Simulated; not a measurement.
# Co2F4, LDA +U with spin-orbit coupling: a self-consistent calculation at fixed positions

Program: an electronic-structure code (development build), plane waves with its own PAW datasets. The cell is strained, with displaced atoms. It was generated, and needn't be a real material. It carries a charge of +1 e.

## Input

Lengths are in Å, energies in eV and positions fractional. Keys for the starting density, mixing and convergence are left out.

```yaml
crystal:
  lattice:
    - [5.073603, 0.063446, 0.076259]
    - [0.063446, 4.765697, -0.013744]
    - [0.051679, -0.009314, 3.22177]
  atoms:
    - { symbol: Co, position: [0.988963, 0.010779, 0.038201], spin: 3, spin_axis: [0.01604, -0.00289, 0.99987] }
    - { symbol: Co, position: [0.506722, 0.524401, 0.498023], spin: 3, spin_axis: [0.01604, -0.00289, 0.99987] }
    - { symbol: F, position: [0.291713, 0.295186, 0.993688] }
    - { symbol: F, position: [0.21065, 0.792134, 0.497417] }
    - { symbol: F, position: [0.712274, 0.697397, 0.011466] }
    - { symbol: F, position: [0.824476, 0.212527, 0.506019] }
kpoints:
  mp_grid: { grid: [4, 4, 6], shift: [0.5, 0.0, 0.5] }
magnetization:
  noncollinear: true
  spin_orbit: true
scf:
  occupations: { method: gaussian, width: 0.0458 }
hamiltonian:
  pseudopotentials: { kind: paw_fr }
  xc: lda
  hubbard:
    projectors: all-electron-ortho-atomic
    sites: [{ species: Co, l: d, u_eff: 6.05 }]
total_charge: 1
basis:
  ecutwfc: 420
```

## Result

- Free energy: -13299.7481 eV per cell, -2216.6247 eV per atom (its zero depends on the PAW datasets)
- Energy extrapolated to zero smearing: -13299.7481 eV per cell
- Valence electrons: 61
- k-points at the start of the run: 96
- Spin: spinor wavefunctions
- Total spin moment of the cell: about (0.5, -0.6, 0.7) μB

Electrons near each atom are the smooth valence density's integral over a sphere (radii in Å: Co 1.39, F 0.96). The spheres may overlap, only waves up to 11 Å⁻¹ are summed, and the values aren't ionic charges. The spin moments are the program's own, under a smooth weight round each atom that overlaps its neighbours', so an atom can show some of a neighbour's spin and they needn't add up to the total.

| Atom | Electrons | Spin moment (x, y, z), μB |
|---|---|---|
| Co 1 | 15.81 | 1.84, -1.59, 2.09 |
| Co 2 | 15.97 | -1.56, 1.25, -1.73 |
| F 3 | 6.58 | 0.08, -0.07, 0.09 |
| F 4 | 6.62 | 0.04, -0.04, 0.04 |
| F 5 | 6.63 | 0.01, -0.02, 0.02 |
| F 6 | 6.63 | 0.16, -0.14, 0.18 |

Eigenvalues of the Hubbard occupation matrices (spin and orbital together):

- Co 1 3d: 0.07 0.09 0.18 0.36 1.00 1.00 1.00 1.00 1.00 1.00
- Co 2 3d: 0.02 0.06 0.08 0.98 0.99 1.00 1.00 1.00 1.00 1.00

Long-wave Fourier components of the smooth valence density, as the integral over the cell of the density times exp(-iG·r), in electrons:

| h k l | d, Å | Re | Im |
|---|---|---|---|
| 1 0 0 | 5.070 | 1.10 | 1.11 |
| 0 1 0 | 4.764 | -0.77 | 1.12 |
| 1 1 0 | 3.518 | 27.4 | -4.10 |
| 1 -1 0 | 3.428 | 27.7 | 3.70 |
| 0 0 1 | 3.221 | -0.58 | -3.21 |
| 1 0 1 | 2.758 | 17.4 | -1.78 |
| 1 0 -1 | 2.681 | 16.1 | 3.19 |
| 0 1 -1 | 2.676 | 16.4 | -0.09 |
| 0 1 1 | 2.660 | 17.6 | -5.04 |
| 2 0 0 | 2.535 | 6.53 | 2.40 |
| 1 1 1 | 2.396 | -17.7 | 0.71 |
| 0 2 0 | 2.382 | 5.33 | -4.91 |
| 1 -1 1 | 2.378 | 16.4 | -3.72 |
| 1 1 -1 | 2.356 | -16.9 | 5.63 |

This state isn't known to be the ground state.
